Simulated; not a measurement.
# Ba2Cr2S4, PBE: a self-consistent calculation at fixed positions

Program: an electronic-structure code (development build), plane waves with its own PAW datasets. The cell is strained, with displaced atoms. It was generated, and needn't be a real material.

## Input

Lengths are in Å, energies in eV and positions fractional. Keys for the starting density, mixing and convergence are left out.

```yaml
crystal:
  lattice:
    - [4.266174, 0.116711, -0.044103]
    - [0.131333, 4.592636, 0.088038]
    - [-0.097748, 0.173396, 9.392203]
  atoms:
    - { symbol: Ba, position: [0.217615, 0.78165, 0.303481] }
    - { symbol: Ba, position: [0.721329, 0.212622, 0.681716] }
    - { symbol: Cr, position: [0.777431, 0.248353, 0.10381] }
    - { symbol: Cr, position: [0.220964, 0.718877, 0.913115] }
    - { symbol: S, position: [0.728226, 0.810564, 0.069598] }
    - { symbol: S, position: [0.2518, 0.289259, 0.967464] }
    - { symbol: S, position: [0.730804, 0.212543, 0.349708] }
    - { symbol: S, position: [0.246012, 0.748329, 0.639706] }
kpoints:
  mp_grid: { grid: [4, 4, 2], shift: [0.5, 0.0, 0.0] }
magnetization:
  spin_polarized: false
scf:
  occupations: { method: fermi_dirac }
  lower_state_search: "off"
hamiltonian:
  pseudopotentials: { kind: paw }
  xc: pbe
basis:
  ecutwfc: 420
```

## Result

- Free energy: -22269.4396 eV per cell, -2783.6800 eV per atom (its zero depends on the PAW datasets)
- Energy extrapolated to zero smearing: -22269.2593 eV per cell
- Valence electrons: 72
- k-points at the start of the run: 16
- Spin: not polarised

Electrons near each atom are the smooth valence density's integral over a sphere (radii in Å: Ba 1.40, Cr 1.40, S 1.32). The spheres may overlap, only waves up to 11 Å⁻¹ are summed, and the values aren't ionic charges.

| Atom | Electrons |
|---|---|
| Ba 1 | 7.45 |
| Ba 2 | 7.39 |
| Cr 3 | 13.66 |
| Cr 4 | 13.47 |
| S 5 | 5.58 |
| S 6 | 5.64 |
| S 7 | 5.42 |
| S 8 | 5.33 |

Long-wave Fourier components of the smooth valence density, as its integral over the cell times exp(-iG·r), in electrons:

| h k l | d, Å | Re | Im |
|---|---|---|---|
| 0 0 1 | 9.385 | 19.0 | -2.94 |
| 0 0 2 | 4.693 | 4.11 | -3.49 |
| 0 1 0 | 4.585 | 1.99 | -0.16 |
| 1 0 0 | 4.260 | 3.11 | -0.04 |
| 0 1 1 | 4.184 | -9.32 | -2.54 |
| 0 1 -1 | 4.058 | 3.84 | 2.91 |
| 1 0 -1 | 3.912 | -8.21 | 0.14 |
| 1 0 1 | 3.847 | 13.9 | -2.41 |
| 0 1 2 | 3.344 | -16.7 | -1.81 |
| 0 1 -2 | 3.218 | 11.9 | 3.38 |
| 1 1 0 | 3.213 | 26.3 | 6.34 |
| 1 0 -2 | 3.190 | -19.7 | -3.43 |
| 0 0 3 | 3.128 | 10.7 | 1.06 |
| 1 0 2 | 3.120 | 21.2 | -1.83 |

This state isn't known to be the ground state.
